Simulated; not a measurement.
# Cl4Os, PBE: a self-consistent calculation at fixed positions

Program: an electronic-structure code (development build), plane waves with its own PAW datasets. The cell is a known structure type with other elements put in, then strained and with its atoms displaced. It was generated, and needn't be a real material.

## Input

Lengths are in Å, energies in eV and positions fractional. Keys for the starting density, mixing and convergence are left out.

```yaml
crystal:
  lattice:
    - [3.934645, 4.141301, -0.017924]
    - [3.861365, -4.071515, 0.009688]
    - [0.003698, 0.011806, -3.509666]
  atoms:
    - { symbol: Cl, position: [0.188093, 0.834547, 0.500784] }
    - { symbol: Cl, position: [0.783076, 0.171828, 0.448656] }
    - { symbol: Os, position: [0.988852, 0.976876, 0.01709] }
    - { symbol: Cl, position: [0.295962, 0.275911, 0.927877] }
    - { symbol: Cl, position: [0.734188, 0.726323, 0.037263] }
kpoints:
  mp_grid: { grid: [3, 3, 5], shift: [0.0, 0.0, 0.0] }
magnetization:
  spin_polarized: false
scf:
  occupations: { method: fermi_dirac }
  lower_state_search: "off"
hamiltonian:
  pseudopotentials: { kind: paw }
  xc: pbe
basis:
  ecutwfc: 420
```

## Result

- Free energy: -15702.5894 eV per cell, -3140.5179 eV per atom (its zero depends on the PAW datasets)
- Energy extrapolated to zero smearing: -15702.4904 eV per cell
- Valence electrons: 44
- k-points at the start of the run: 23
- Spin: not polarised

Electrons near each atom are the smooth valence density's integral over a sphere (radii in Å: Cl 1.28, Os 1.40). The spheres may overlap, only waves up to 11 Å⁻¹ are summed, and the values aren't ionic charges.

| Atom | Electrons |
|---|---|
| Cl 1 | 6.43 |
| Cl 2 | 6.32 |
| Os 3 | 15.50 |
| Cl 4 | 6.20 |
| Cl 5 | 6.61 |

Long-wave Fourier components of the smooth valence density, as its integral over the cell times exp(-iG·r), in electrons:

| h k l | d, Å | Re | Im |
|---|---|---|---|
| 1 0 0 | 5.705 | 14.4 | 1.35 |
| 0 1 0 | 5.604 | 16.9 | 1.69 |
| 1 -1 0 | 4.106 | 14.5 | -2.41 |
| 1 1 0 | 3.897 | 11.0 | 4.00 |
| 0 0 1 | 3.510 | 9.92 | -1.59 |
| 1 0 1 | 2.997 | 9.15 | -0.57 |
| 1 0 -1 | 2.981 | 2.33 | 2.49 |
| 0 1 -1 | 2.979 | 3.13 | 3.08 |
| 0 1 1 | 2.970 | 5.97 | -0.12 |
| 2 0 0 | 2.852 | -2.57 | 1.43 |
| 0 2 0 | 2.802 | -1.13 | 2.68 |
| 1 -1 1 | 2.677 | 17.8 | -0.15 |
| 1 -1 -1 | 2.659 | 16.3 | -0.98 |
| 1 1 1 | 2.611 | -2.87 | -0.37 |

This state isn't known to be the ground state.
